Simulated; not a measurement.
# LuH2, HSE06: a self-consistent calculation at fixed positions

Program: an electronic-structure code (development build), plane waves with its own PAW datasets. The cell is a known structure type with other elements put in, at an estimated volume. It was generated, and needn't be a real material.

## Input

Lengths are in Å, energies in eV and positions fractional. Keys for the starting density, mixing and convergence are left out.

```yaml
crystal:
  lattice:
    - [0.0, 2.574864, 2.574864]
    - [2.574864, 0.0, 2.574864]
    - [2.574864, 2.574864, 0.0]
  atoms:
    - { symbol: Lu, position: [0.0, 0.0, 0.0] }
    - { symbol: H, position: [0.25, 0.25, 0.25] }
    - { symbol: H, position: [0.75, 0.75, 0.75] }
kpoints:
  mp_grid: { grid: [4, 4, 4], shift: [0, 0, 0] }
magnetization:
  spin_polarized: false
scf:
  occupations: { method: cold, width: 0.0498 }
hamiltonian:
  pseudopotentials: { kind: paw }
  xc: hse06
basis:
  ecutwfc: 420
```

## Result

The hybrid ran on the mesh above. Its free energy and density were then corrected to a 6×6×6 mesh, by adding the change that a PBE run showed between the two meshes.

- Free energy: -14766.1009 eV per cell, -4922.0336 eV per atom (its zero depends on the PAW datasets)
- Valence electrons: 27
- k-points at the start of the run: 8
- Spin: not polarised

Electrons near each atom are the smooth valence density's integral over a sphere (radii in Å: Lu 1.40, H 0.66). The spheres may overlap, only waves up to 11 Å⁻¹ are summed, and the values aren't ionic charges.

| Atom | Electrons |
|---|---|
| Lu 1 | 22.81 |
| H 2 | 0.69 |
| H 3 | 0.69 |

Long-wave Fourier components of the smooth valence density, as its integral over the cell times exp(-iG·r), in electrons:

| h k l | d, Å | Re | Im |
|---|---|---|---|
| 0 1 0 | 2.973 | 17.0 | 0.00 |
| 1 0 0 | 2.973 | 17.0 | 0.00 |
| 1 1 1 | 2.973 | 17.0 | 0.00 |
| 0 0 1 | 2.973 | 17.0 | 0.00 |
| 0 1 1 | 2.575 | 14.3 | 0.00 |
| 1 0 1 | 2.575 | 14.3 | 0.00 |
| 1 1 0 | 2.575 | 14.3 | 0.00 |
| 1 -1 0 | 1.821 | 12.2 | 0.00 |
| 0 1 -1 | 1.821 | 12.2 | 0.00 |
| 1 0 -1 | 1.821 | 12.2 | 0.00 |
| 1 2 1 | 1.821 | 12.2 | 0.00 |
| 2 1 1 | 1.821 | 12.2 | 0.00 |
| 1 1 2 | 1.821 | 12.2 | 0.00 |
| 0 2 1 | 1.553 | 9.09 | 0.00 |

This state isn't known to be the ground state.
